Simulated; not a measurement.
# Se2, r2SCAN: a self-consistent calculation at fixed positions

Program: an electronic-structure code (development build), plane waves with its own PAW datasets. The system is an isolated atom, molecule or cluster in a periodic box.

## Input

Lengths are in Å, energies in eV and positions fractional. Keys for the starting density, mixing and convergence are left out.

```yaml
crystal:
  lattice:
    - [12.619521, 0.0, 0.0]
    - [0.0, 9.852511, 0.0]
    - [0.0, 0.0, 12.347301]
  atoms:
    - { symbol: Se, position: [0.447446, 0.120348, 0.615486] }
    - { symbol: Se, position: [0.347736, 0.217788, 0.473507] }
kpoints:
  mp_grid: { grid: [1, 1, 1], shift: [0.0, 0.0, 0.0] }
magnetization:
  spin_polarized: false
scf:
  occupations: { method: fermi_dirac }
  lower_state_search: "off"
hamiltonian:
  pseudopotentials: { kind: paw }
  xc: r2scan
basis:
  ecutwfc: 500
```

## Result

- Free energy: -10954.2465 eV per cell, -5477.1232 eV per atom (its zero depends on the PAW datasets)
- Energy extrapolated to zero smearing: -10954.1078 eV per cell
- Valence electrons: 32
- k-points at the start of the run: 1
- Spin: not polarised

Electrons near each atom are the smooth valence density's integral over a sphere (radii in Å: Se 1.40). The spheres may overlap, only waves up to 11 Å⁻¹ are summed, and the values aren't ionic charges.

| Atom | Electrons |
|---|---|
| Se 1 | 14.71 |
| Se 2 | 14.71 |

Long-wave Fourier components of the smooth valence density, as its integral over the cell times exp(-iG·r), in electrons:

| h k l | d, Å | Re | Im |
|---|---|---|---|
| 1 0 0 | 12.620 | -23.7 | -17.8 |
| 0 0 1 | 12.347 | -27.0 | 7.75 |
| 0 1 0 | 9.852 | 14.2 | -25.5 |
| 1 0 1 | 8.825 | 20.6 | 7.86 |
| 1 0 -1 | 8.825 | 18.1 | 23.9 |
| 1 1 0 | 7.766 | -27.2 | 12.1 |
| 1 -1 0 | 7.766 | 3.27 | -24.1 |
| 0 1 1 | 7.701 | -6.69 | 28.7 |
| 0 1 -1 | 7.701 | -15.5 | 15.4 |
| 1 1 1 | 6.574 | 20.0 | -16.8 |
| 1 1 -1 | 6.574 | 26.0 | -3.65 |
| 1 -1 1 | 6.574 | 2.05 | 14.0 |
| 1 -1 -1 | 6.574 | -11.5 | 26.1 |
| 2 0 0 | 6.310 | 6.55 | 22.4 |

This state isn't known to be the ground state.
